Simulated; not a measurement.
# Os, PBE: a self-consistent calculation at fixed positions

Program: an electronic-structure code (development build), plane waves with its own PAW datasets. The system is an isolated atom, molecule or cluster in a periodic box.

## Input

Lengths are in Å, energies in eV and positions fractional. Keys for the starting density, mixing and convergence are left out.

```yaml
crystal:
  lattice:
    - [6.454892, 0.0, 0.0]
    - [0.0, 7.735227, 0.0]
    - [0.0, 0.0, 6.325304]
  atoms:
    - { symbol: Os, position: [0.037047, 0.666577, 0.764725] }
kpoints:
  mp_grid: { grid: [1, 1, 1], shift: [0.0, 0.0, 0.0] }
magnetization:
  spin_polarized: false
scf:
  occupations: { method: fermi_dirac }
  lower_state_search: "off"
hamiltonian:
  pseudopotentials: { kind: paw }
  xc: pbe
basis:
  ecutwfc: 420
```

## Result

- Free energy: -11374.4837 eV per cell, -11374.4837 eV per atom (its zero depends on the PAW datasets)
- Energy extrapolated to zero smearing: -11374.1158 eV per cell
- Valence electrons: 16
- k-points at the start of the run: 1
- Spin: not polarised

Electrons near each atom are the smooth valence density's integral over a sphere (radii in Å: Os 1.40). The spheres may overlap, only waves up to 11 Å⁻¹ are summed, and the values aren't ionic charges.

| Atom | Electrons |
|---|---|
| Os 1 | 14.02 |

Long-wave Fourier components of the smooth valence density, as its integral over the cell times exp(-iG·r), in electrons:

| h k l | d, Å | Re | Im |
|---|---|---|---|
| 0 1 0 | 7.735 | -7.23 | 12.5 |
| 1 0 0 | 6.455 | 13.4 | -3.19 |
| 0 0 1 | 6.325 | 1.27 | 13.7 |
| 1 1 0 | 4.956 | -3.62 | 12.1 |
| 1 -1 0 | 4.956 | -8.66 | -9.17 |
| 0 1 1 | 4.897 | -11.4 | -5.25 |
| 0 1 -1 | 4.897 | 10.2 | 7.25 |
| 1 0 1 | 4.518 | 3.85 | 11.4 |
| 1 0 -1 | 4.518 | -1.69 | -11.9 |
| 1 1 1 | 3.901 | -10.9 | -2.19 |
| 1 1 -1 | 3.901 | 10.3 | 4.15 |
| 1 -1 1 | 3.901 | 7.32 | -8.33 |
| 1 -1 -1 | 3.901 | -8.73 | 6.83 |
| 0 2 0 | 3.868 | -5.52 | -9.60 |

This state isn't known to be the ground state.
